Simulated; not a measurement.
# Ag4S8Cu3Ni, PBE: a self-consistent calculation at fixed positions

Program: an electronic-structure code (development build), plane waves with its own PAW datasets. The cell is a crystal's, with a point defect. It was generated, and needn't be a real material.

## Input

Lengths are in Å, energies in eV and positions fractional. Keys for the starting density, mixing and convergence are left out.

```yaml
crystal:
  lattice:
    - [6.29689, -0.29312, -0.005128]
    - [-0.323398, 6.822186, -0.060731]
    - [-1.002758, -0.010537, 6.641378]
  atoms:
    - { symbol: Ag, position: [0.811642, 0.037222, 0.202066] }
    - { symbol: Ag, position: [0.189749, 0.515904, 0.307134] }
    - { symbol: Ag, position: [0.237684, 0.975638, 0.855777] }
    - { symbol: Ag, position: [0.853587, 0.438383, 0.713332] }
    - { symbol: S, position: [0.402459, 0.623193, 0.686453] }
    - { symbol: S, position: [0.54074, 0.128444, 0.778038] }
    - { symbol: S, position: [0.59987, 0.361743, 0.272152] }
    - { symbol: S, position: [0.457174, 0.885942, 0.187935] }
    - { symbol: Cu, position: [0.43292, 0.206493, 0.423051] }
    - { symbol: Cu, position: [0.600457, 0.641347, 0.029553] }
    - { symbol: Cu, position: [0.5831, 0.836851, 0.559858] }
    - { symbol: Ni, position: [0.393284, 0.331874, 0.911291] }
    - { symbol: S, position: [0.128747, 0.221005, 0.544709] }
    - { symbol: S, position: [0.908516, 0.741286, 0.02866] }
    - { symbol: S, position: [0.912379, 0.79753, 0.509104] }
    - { symbol: S, position: [0.064567, 0.27216, 0.015052] }
kpoints:
  mp_grid: { grid: [3, 3, 3], shift: [0.0, 0.0, 0.5] }
magnetization:
  spin_polarized: false
scf:
  occupations: { method: fermi_dirac }
  lower_state_search: "off"
hamiltonian:
  pseudopotentials: { kind: paw }
  xc: pbe
basis:
  ecutwfc: 420
```

## Result

- Free energy: -63288.7401 eV per cell, -3955.5463 eV per atom (its zero depends on the PAW datasets)
- Energy extrapolated to zero smearing: -63288.5096 eV per cell
- Valence electrons: 199
- k-points at the start of the run: 14
- Spin: not polarised

Electrons near each atom are the smooth valence density's integral over a sphere (radii in Å: Ag 1.40, S 1.32, Cu 1.40, Ni 1.38). The spheres may overlap, only waves up to 11 Å⁻¹ are summed, and the values aren't ionic charges.

| Atom | Electrons |
|---|---|
| Ag 1 | 18.09 |
| Ag 2 | 17.90 |
| Ag 3 | 18.17 |
| Ag 4 | 17.88 |
| S 5 | 5.43 |
| S 6 | 5.64 |
| S 7 | 5.77 |
| S 8 | 5.36 |
| Cu 9 | 19.28 |
| Cu 10 | 18.99 |
| Cu 11 | 18.88 |
| Ni 12 | 17.93 |
| S 13 | 5.22 |
| S 14 | 5.41 |
| S 15 | 5.17 |
| S 16 | 5.27 |

Long-wave Fourier components of the smooth valence density, as its integral over the cell times exp(-iG·r), in electrons:

| h k l | d, Å | Re | Im |
|---|---|---|---|
| 0 1 0 | 6.799 | -2.97 | -9.66 |
| 0 0 1 | 6.640 | 5.46 | 1.84 |
| 1 0 0 | 6.204 | -35.5 | -2.05 |
| 1 0 -1 | 4.918 | -2.77 | 1.53 |
| 1 -1 0 | 4.817 | 17.0 | 3.84 |
| 0 1 -1 | 4.793 | -5.22 | 5.79 |
| 0 1 1 | 4.709 | -5.82 | 0.25 |
| 1 1 0 | 4.380 | -26.5 | 1.99 |
| 1 0 1 | 4.226 | 6.40 | -4.71 |
| 1 -1 -1 | 4.109 | -6.03 | -4.31 |
| 1 1 -1 | 3.872 | -19.9 | -7.82 |
| 1 -1 1 | 3.719 | 55.5 | -13.5 |
| 1 1 1 | 3.473 | 64.4 | -21.4 |
| 0 2 0 | 3.400 | 5.92 | 8.87 |

This state isn't known to be the ground state.
